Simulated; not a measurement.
# TiO3Yb, a composed functional: a self-consistent calculation at fixed positions

Program: an electronic-structure code (development build), plane waves with its own PAW datasets. The cell is a known structure type with other elements put in, then strained and with its atoms displaced. It was generated, and needn't be a real material.

## Input

Lengths are in Å, energies in eV and positions fractional. Keys for the starting density, mixing and convergence are left out.

```yaml
crystal:
  lattice:
    - [3.734017, -0.115208, -0.023356]
    - [-0.115208, 3.757633, -0.138294]
    - [-0.023356, -0.138294, 3.664933]
  atoms:
    - { symbol: Ti, position: [0.509973, 0.490491, 0.493543], spin: 1.0 }
    - { symbol: O, position: [0.507765, 0.469951, 0.990755] }
    - { symbol: O, position: [0.997601, 0.501892, 0.480282] }
    - { symbol: O, position: [0.493796, 0.974943, 0.482556] }
    - { symbol: Yb, position: [0.00981, 0.006056, 0.014337], spin: 1.0 }
kpoints:
  mp_grid: { grid: [3, 3, 3], shift: [0, 0, 0] }
magnetization:
  spin_polarized: true
scf:
  occupations: { method: fermi_dirac, width: 0.0203 }
hamiltonian:
  pseudopotentials: { kind: paw }
  xc: { preset: r2scan0, exx: 0.374 }
basis:
  ecutwfc: 500
```

## Result

The hybrid ran on the mesh above. Its free energy and density were then corrected to a 5×5×5 mesh, by adding the change that an r2SCAN run showed between the two meshes.

- Free energy: -18012.8554 eV per cell, -3602.5711 eV per atom (its zero depends on the PAW datasets)
- Valence electrons: 54
- k-points at the start of the run: 14
- Spin: collinear, with every site's spin moment under 0.01 μB

Electrons near each atom are the smooth valence density's integral over a sphere (radii in Å: Ti 1.40, O 0.95, Yb 1.40). The spheres may overlap, only waves up to 11 Å⁻¹ are summed, and the values aren't ionic charges.

| Atom | Electrons |
|---|---|
| Ti 1 | 13.03 |
| O 2 | 5.95 |
| O 3 | 5.93 |
| O 4 | 5.92 |
| Yb 5 | 22.20 |

Long-wave Fourier components of the smooth valence density, as the integral over the cell of the density times exp(-iG·r), in electrons:

| h k l | d, Å | Re | Im |
|---|---|---|---|
| 0 1 0 | 3.744 | 5.23 | -1.30 |
| 1 0 0 | 3.728 | 5.18 | -0.49 |
| 0 0 1 | 3.657 | 5.18 | -2.88 |
| 1 -1 0 | 2.728 | 17.8 | -1.79 |
| 0 1 -1 | 2.720 | 17.9 | -0.41 |
| 1 0 -1 | 2.632 | 17.5 | 0.38 |
| 1 0 1 | 2.590 | 17.1 | -2.44 |
| 1 1 0 | 2.563 | 17.1 | -1.76 |
| 0 1 1 | 2.523 | 17.0 | -2.90 |
| 1 -1 1 | 2.233 | 18.6 | -1.22 |
| 1 1 -1 | 2.163 | 18.1 | 0.28 |
| 1 -1 -1 | 2.143 | 17.8 | -0.40 |
| 1 1 1 | 2.040 | 16.6 | -0.49 |
| 0 2 0 | 1.872 | 23.5 | 1.53 |

This state isn't known to be the ground state. A hybrid can settle in a wrong state on a partly filled d or f shell, so these values are doubtful.
